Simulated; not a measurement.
# S3TeSb2Co4, a composed functional: a self-consistent calculation at fixed positions

Program: an electronic-structure code (development build), plane waves with its own PAW datasets. The cell is a crystal's, with a point defect. It was generated, and needn't be a real material.

## Input

Lengths are in Å, energies in eV and positions fractional. Keys for the starting density, mixing and convergence are left out.

```yaml
crystal:
  lattice:
    - [0.086762, 7.714383, -0.136661]
    - [3.844847, 0.043381, 0.03192]
    - [1.88884, 2.068609, -6.615171]
  atoms:
    - { symbol: S, position: [0.180546, 0.375244, 0.305056] }
    - { symbol: S, position: [0.673426, 0.339033, 0.290112] }
    - { symbol: Te, position: [0.331105, 0.659783, 0.699146] }
    - { symbol: S, position: [0.838427, 0.64475, 0.69434] }
    - { symbol: Sb, position: [0.990534, 0.992837, 0.003781] }
    - { symbol: Sb, position: [0.51451, 0.007686, 0.006207] }
    - { symbol: Co, position: [0.370263, 0.288577, 0.484395] }
    - { symbol: Co, position: [0.894335, 0.276747, 0.483107] }
    - { symbol: Co, position: [0.134912, 0.735971, 0.508214] }
    - { symbol: Co, position: [0.634195, 0.763016, 0.50943] }
kpoints:
  mp_grid: { grid: [3, 5, 3], shift: [0.0, 0.0, 0.0] }
magnetization:
  spin_polarized: false
scf:
  occupations: { method: cold, width: 0.1353 }
  lower_state_search: "off"
hamiltonian:
  pseudopotentials: { kind: paw }
  xc: { exchange: { pbe: 0.14, b88: 0.86 }, correlation: pbe }
basis:
  ecutwfc: 420
```

## Result

- Free energy: -43246.7686 eV per cell, -4324.6769 eV per atom (its zero depends on the PAW datasets)
- Energy extrapolated to zero smearing: -43246.7659 eV per cell
- Valence electrons: 132
- k-points at the start of the run: 23
- Spin: not polarised

Electrons near each atom are the smooth valence density's integral over a sphere (radii in Å: S 1.32, Te 1.40, Sb 1.40, Co 1.39). The spheres may overlap, only waves up to 11 Å⁻¹ are summed, and the values aren't ionic charges.

| Atom | Electrons |
|---|---|
| S 1 | 5.51 |
| S 2 | 5.29 |
| Te 3 | 14.47 |
| S 4 | 5.37 |
| Sb 5 | 12.79 |
| Sb 6 | 12.79 |
| Co 7 | 17.14 |
| Co 8 | 16.78 |
| Co 9 | 17.10 |
| Co 10 | 16.84 |

Long-wave Fourier components of the smooth valence density, as its integral over the cell times exp(-iG·r), in electrons:

| h k l | d, Å | Re | Im |
|---|---|---|---|
| 1 0 0 | 7.329 | -2.87 | -8.04 |
| 0 0 1 | 6.593 | -46.0 | 6.14 |
| 1 0 1 | 5.902 | 6.94 | 2.67 |
| 1 0 -1 | 4.282 | -6.97 | 9.39 |
| 2 0 1 | 3.736 | 11.8 | -6.71 |
| 0 1 0 | 3.707 | 2.36 | 7.11 |
| 0 1 1 | 3.673 | 9.21 | -6.48 |
| 2 0 0 | 3.664 | 7.90 | 6.05 |
| 1 1 1 | 3.442 | 0.88 | 7.52 |
| 1 0 2 | 3.434 | 1.46 | 7.85 |
| 1 -1 0 | 3.394 | -4.11 | 11.2 |
| 0 0 2 | 3.297 | 55.7 | -3.48 |
| 1 1 0 | 3.228 | 4.91 | 4.41 |
| 1 -1 -1 | 3.145 | 6.36 | -2.65 |

This state isn't known to be the ground state.
